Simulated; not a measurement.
# Cl4Bi2Ag2S2, PBE: a self-consistent calculation at fixed positions

Program: an electronic-structure code (development build), plane waves with its own PAW datasets. The cell is strained, with displaced atoms. It was generated, and needn't be a real material.

## Input

Lengths are in Å, energies in eV and positions fractional. Keys for the starting density, mixing and convergence are left out.

```yaml
crystal:
  lattice:
    - [3.946598, 0.088274, 0.025697]
    - [1.820892, -6.578453, 0.022308]
    - [-0.057102, 0.012175, -9.167845]
  atoms:
    - { symbol: Cl, position: [0.303358, 0.33214, 0.43919] }
    - { symbol: Cl, position: [0.687872, 0.650326, 0.936629] }
    - { symbol: Cl, position: [0.593101, 0.673618, 0.554831] }
    - { symbol: Cl, position: [0.40843, 0.300239, 0.054475] }
    - { symbol: Bi, position: [0.325373, 0.408141, 0.770129] }
    - { symbol: Bi, position: [0.730566, 0.563266, 0.262303] }
    - { symbol: Ag, position: [0.021658, 0.977526, 0.493994] }
    - { symbol: Ag, position: [0.985861, 0.980017, 0.011858] }
    - { symbol: S, position: [0.908195, 0.154763, 0.733557] }
    - { symbol: S, position: [0.048824, 0.813815, 0.265486] }
kpoints:
  mp_grid: { grid: [5, 3, 2], shift: [0.0, 0.0, 0.0] }
magnetization:
  spin_polarized: false
scf:
  occupations: { method: cold, width: 0.1445 }
  lower_state_search: "off"
hamiltonian:
  pseudopotentials: { kind: paw }
  xc: pbe
basis:
  ecutwfc: 420
```

## Result

- Free energy: -46101.2633 eV per cell, -4610.1263 eV per atom (its zero depends on the PAW datasets)
- Energy extrapolated to zero smearing: -46101.2633 eV per cell
- Valence electrons: 108
- k-points at the start of the run: 16
- Spin: not polarised

Electrons near each atom are the smooth valence density's integral over a sphere (radii in Å: Cl 1.28, Bi 1.40, Ag 1.40, S 1.32). The spheres may overlap, only waves up to 11 Å⁻¹ are summed, and the values aren't ionic charges.

| Atom | Electrons |
|---|---|
| Cl 1 | 6.19 |
| Cl 2 | 6.20 |
| Cl 3 | 6.20 |
| Cl 4 | 6.21 |
| Bi 5 | 12.63 |
| Bi 6 | 12.68 |
| Ag 7 | 18.03 |
| Ag 8 | 17.86 |
| S 9 | 5.35 |
| S 10 | 5.51 |

Long-wave Fourier components of the smooth valence density, as its integral over the cell times exp(-iG·r), in electrons:

| h k l | d, Å | Re | Im |
|---|---|---|---|
| 0 0 1 | 9.167 | -0.54 | -1.97 |
| 0 1 0 | 6.617 | 5.48 | 2.31 |
| 0 1 -1 | 5.374 | -12.5 | -1.88 |
| 0 1 1 | 5.357 | 11.5 | -2.95 |
| 0 0 2 | 4.584 | 17.3 | 3.94 |
| 1 0 0 | 3.827 | 19.0 | 1.18 |
| 0 1 -2 | 3.774 | 35.8 | 10.2 |
| 0 1 2 | 3.762 | 34.9 | -1.40 |
| 1 1 0 | 3.733 | 23.6 | 4.25 |
| 1 0 -1 | 3.546 | -10.7 | 9.39 |
| 1 0 1 | 3.517 | 8.32 | -0.69 |
| 1 1 -1 | 3.473 | 7.25 | 4.84 |
| 1 1 1 | 3.442 | -8.85 | 7.21 |
| 0 2 0 | 3.309 | 23.4 | 6.91 |

This state isn't known to be the ground state.
